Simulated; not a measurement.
# Sb2Be2Na2, r2SCAN: a self-consistent calculation at fixed positions

Program: an electronic-structure code (development build), plane waves with its own PAW datasets. The cell is strained, with displaced atoms. It was generated, and needn't be a real material.

## Input

Lengths are in Å, energies in eV and positions fractional. Keys for the starting density, mixing and convergence are left out.

```yaml
crystal:
  lattice:
    - [4.275786, 0.00337, -0.024866]
    - [-2.134974, 3.572166, 0.088223]
    - [-0.055924, 0.196823, 9.306012]
  atoms:
    - { symbol: Sb, position: [0.344813, 0.648678, 0.240219] }
    - { symbol: Sb, position: [0.659491, 0.31106, 0.757545] }
    - { symbol: Be, position: [0.382894, 0.711896, 0.753492] }
    - { symbol: Be, position: [0.647702, 0.342894, 0.239619] }
    - { symbol: Na, position: [0.009258, 0.010499, 0.007287] }
    - { symbol: Na, position: [0.984641, 0.01319, 0.489777] }
kpoints:
  mp_grid: { grid: [5, 5, 2], shift: [0.0, 0.0, 0.0] }
magnetization:
  spin_polarized: false
scf:
  occupations: { method: fermi_dirac }
  lower_state_search: "off"
hamiltonian:
  pseudopotentials: { kind: paw }
  xc: r2scan
basis:
  ecutwfc: 500
```

## Result

- Free energy: -16163.2861 eV per cell, -2693.8810 eV per atom (its zero depends on the PAW datasets)
- Energy extrapolated to zero smearing: -16163.2820 eV per cell
- Valence electrons: 52
- k-points at the start of the run: 26
- Spin: not polarised

Electrons near each atom are the smooth valence density's integral over a sphere (radii in Å: Sb 1.40, Be 1.31, Na 1.40). The spheres may overlap, only waves up to 11 Å⁻¹ are summed, and the values aren't ionic charges.

| Atom | Electrons |
|---|---|
| Sb 1 | 13.34 |
| Sb 2 | 13.34 |
| Be 3 | 1.86 |
| Be 4 | 1.81 |
| Na 5 | 8.23 |
| Na 6 | 8.19 |

Long-wave Fourier components of the smooth valence density, as the integral over the cell of the density times exp(-iG·r), in electrons:

| h k l | d, Å | Re | Im |
|---|---|---|---|
| 0 0 1 | 9.299 | 1.71 | -0.90 |
| 0 0 2 | 4.650 | -10.7 | -0.15 |
| 1 0 0 | 3.672 | 1.67 | 0.53 |
| 1 -1 0 | 3.665 | 4.00 | 2.64 |
| 0 1 0 | 3.571 | 3.63 | -2.23 |
| 1 -1 -1 | 3.448 | -16.7 | 2.33 |
| 1 0 1 | 3.429 | -16.1 | -1.80 |
| 1 0 -1 | 3.402 | 14.8 | -0.52 |
| 0 1 1 | 3.382 | 15.1 | 1.79 |
| 1 -1 1 | 3.373 | 15.7 | -4.33 |
| 0 1 -1 | 3.288 | -15.9 | -1.44 |
| 0 0 3 | 3.100 | -3.06 | -2.29 |
| 1 -1 -2 | 2.924 | 19.8 | 0.04 |
| 1 0 2 | 2.898 | 21.5 | 0.45 |

This state isn't known to be the ground state.
